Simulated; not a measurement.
# Pd2LaRh3, PBE with spin-orbit coupling: a self-consistent calculation at fixed positions

Program: an electronic-structure code (development build), plane waves with its own PAW datasets. The cell is a known structure type with other elements put in, then strained and with its atoms displaced. It was generated, and needn't be a real material.

## Input

Lengths are in Å, energies in eV and positions fractional. Keys for the starting density, mixing and convergence are left out.

```yaml
crystal:
  lattice:
    - [5.338126, -0.062558, -0.010989]
    - [-2.723239, 4.96367, 0.127775]
    - [-0.008432, 0.108348, 4.170991]
  atoms:
    - { symbol: Pd, position: [0.38948, 0.714671, 0.032173], spin: 1, spin_axis: [-0.00202, 0.02597, 0.99966] }
    - { symbol: Pd, position: [0.607606, 0.285865, 0.036272], spin: 1, spin_axis: [-0.00202, 0.02597, 0.99966] }
    - { symbol: La, position: [0.029285, 0.003321, 0.99119] }
    - { symbol: Rh, position: [0.480825, 0.995056, 0.50521], spin: 1, spin_axis: [-0.00202, 0.02597, 0.99966] }
    - { symbol: Rh, position: [0.504197, 0.511154, 0.553209], spin: 1, spin_axis: [-0.00202, 0.02597, 0.99966] }
    - { symbol: Rh, position: [0.048297, 0.462892, 0.466852], spin: 1, spin_axis: [-0.00202, 0.02597, 0.99966] }
kpoints:
  mp_grid: { grid: [4, 4, 4], shift: [0.5, 0.5, 0.0] }
magnetization:
  noncollinear: true
  spin_orbit: true
scf:
  occupations: { method: fermi_dirac }
hamiltonian:
  pseudopotentials: { kind: paw_fr }
  xc: pbe
basis:
  ecutwfc: 420
```

## Result

- Free energy: -39419.7423 eV per cell, -6569.9571 eV per atom (its zero depends on the PAW datasets)
- Energy extrapolated to zero smearing: -39419.6352 eV per cell
- Valence electrons: 98
- k-points at the start of the run: 64
- Spin: spinor wavefunctions, with every site's spin moment under 0.01 μB

Electrons near each atom are the smooth valence density's integral over a sphere (radii in Å: Pd 1.40, La 1.40, Rh 1.40). The spheres may overlap, only waves up to 11 Å⁻¹ are summed, and the values aren't ionic charges.

| Atom | Electrons |
|---|---|
| Pd 1 | 17.64 |
| Pd 2 | 17.56 |
| La 3 | 8.24 |
| Rh 4 | 16.43 |
| Rh 5 | 16.40 |
| Rh 6 | 16.32 |

Long-wave Fourier components of the smooth valence density, as its integral over the cell times exp(-iG·r), in electrons:

| h k l | d, Å | Re | Im |
|---|---|---|---|
| 0 1 0 | 4.927 | -13.2 | -1.99 |
| 1 -1 0 | 4.738 | -18.4 | 5.20 |
| 1 0 0 | 4.649 | -30.6 | -6.95 |
| 0 0 1 | 4.167 | -4.63 | -3.67 |
| 0 1 1 | 3.264 | 8.31 | 1.79 |
| 1 -1 -1 | 3.172 | 2.94 | -13.7 |
| 1 0 1 | 3.136 | -3.42 | 1.35 |
| 0 1 -1 | 3.105 | 9.94 | 1.05 |
| 1 -1 1 | 3.088 | 4.33 | 1.96 |
| 1 0 -1 | 3.071 | -2.42 | 5.20 |
| 1 -2 0 | 2.826 | 12.0 | -9.03 |
| 1 1 0 | 2.769 | 10.4 | -2.27 |
| 2 -1 0 | 2.668 | 15.3 | 8.32 |
| 0 2 0 | 2.463 | 10.6 | 3.19 |

This state isn't known to be the ground state.
